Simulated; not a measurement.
# Tb2As2, r2SCAN: a self-consistent calculation at fixed positions

Program: an electronic-structure code (development build), plane waves with its own PAW datasets. The cell matches entry 1008992 of the Crystallography Open Database, at 1.032 times its volume per atom.

## Input

Lengths are in Å, energies in eV and positions fractional. Keys for the starting density, mixing and convergence are left out.

```yaml
crystal:
  lattice:
    - [2.94293973, 2.94293973, 5.88587947]
    - [-2.94293973, 2.94293973, 0.0]
    - [2.94293973, 2.94293973, 0.0]
  atoms:
    - { symbol: Tb, position: [0.0, 0.5, 0.5], spin: 6.0 }
    - { symbol: Tb, position: [0.5, 0.0, 0.5], spin: -6.0 }
    - { symbol: As, position: [0.0, 0.0, 0.0], spin: 0.0 }
    - { symbol: As, position: [0.5, 0.5, 0.0], spin: 0.0 }
kpoints:
  mp_grid: { grid: [3, 4, 5], shift: [0.5, 0.5, 0.5] }
magnetization:
  spin_polarized: true
scf:
  occupations: { method: fermi_dirac, width: 0.0471 }
hamiltonian:
  pseudopotentials: { kind: paw }
  xc: r2scan
basis:
  ecutwfc: 500
```

## Result

- Free energy: -29650.1827 eV per cell, -7412.5457 eV per atom (its zero depends on the PAW datasets)
- Energy extrapolated to zero smearing: -29650.1826 eV per cell
- Valence electrons: 68
- k-points at the start of the run: 16
- Spin: collinear
- Total spin moment of the cell: about 0.0 μB

Electrons near each atom are the smooth valence density's integral over a sphere (radii in Å: Tb 1.40, As 1.40). The spheres may overlap, only waves up to 11 Å⁻¹ are summed, and the values aren't ionic charges. The spin moments are the program's own, from other spheres that don't overlap.

| Atom | Electrons | Spin moment, μB |
|---|---|---|
| Tb 1 | 16.66 | 5.96 |
| Tb 2 | 16.66 | -5.96 |
| As 3 | 14.28 | -0.02 |
| As 4 | 14.28 | 0.02 |

Long-wave Fourier components of the smooth valence density, as its integral over the cell times exp(-iG·r), in electrons:

| h k l | d, Å | Re | Im |
|---|---|---|---|
| 0 0 1 | 3.398 | -3.11 | 0.00 |
| 1 1 0 | 3.398 | -3.11 | 0.00 |
| 1 -1 0 | 3.398 | -3.11 | 0.00 |
| 2 0 1 | 3.398 | -3.11 | 0.00 |
| 2 0 0 | 2.943 | 42.6 | 0.00 |
| 1 1 1 | 2.943 | 42.6 | 0.00 |
| 1 -1 1 | 2.943 | 42.6 | 0.00 |
| 1 1 -1 | 2.081 | 30.8 | 0.00 |
| 1 -1 -1 | 2.081 | 30.8 | 0.00 |
| 3 1 1 | 2.081 | 30.8 | 0.00 |
| 3 -1 1 | 2.081 | 30.8 | 0.00 |
| 0 2 0 | 2.081 | 30.8 | 0.00 |
| 2 0 2 | 2.081 | 30.8 | 0.00 |
| 2 0 -1 | 1.775 | -0.42 | 0.00 |

This state isn't known to be the ground state. An open f shell has many self-consistent states, and a run often ends in a higher one.
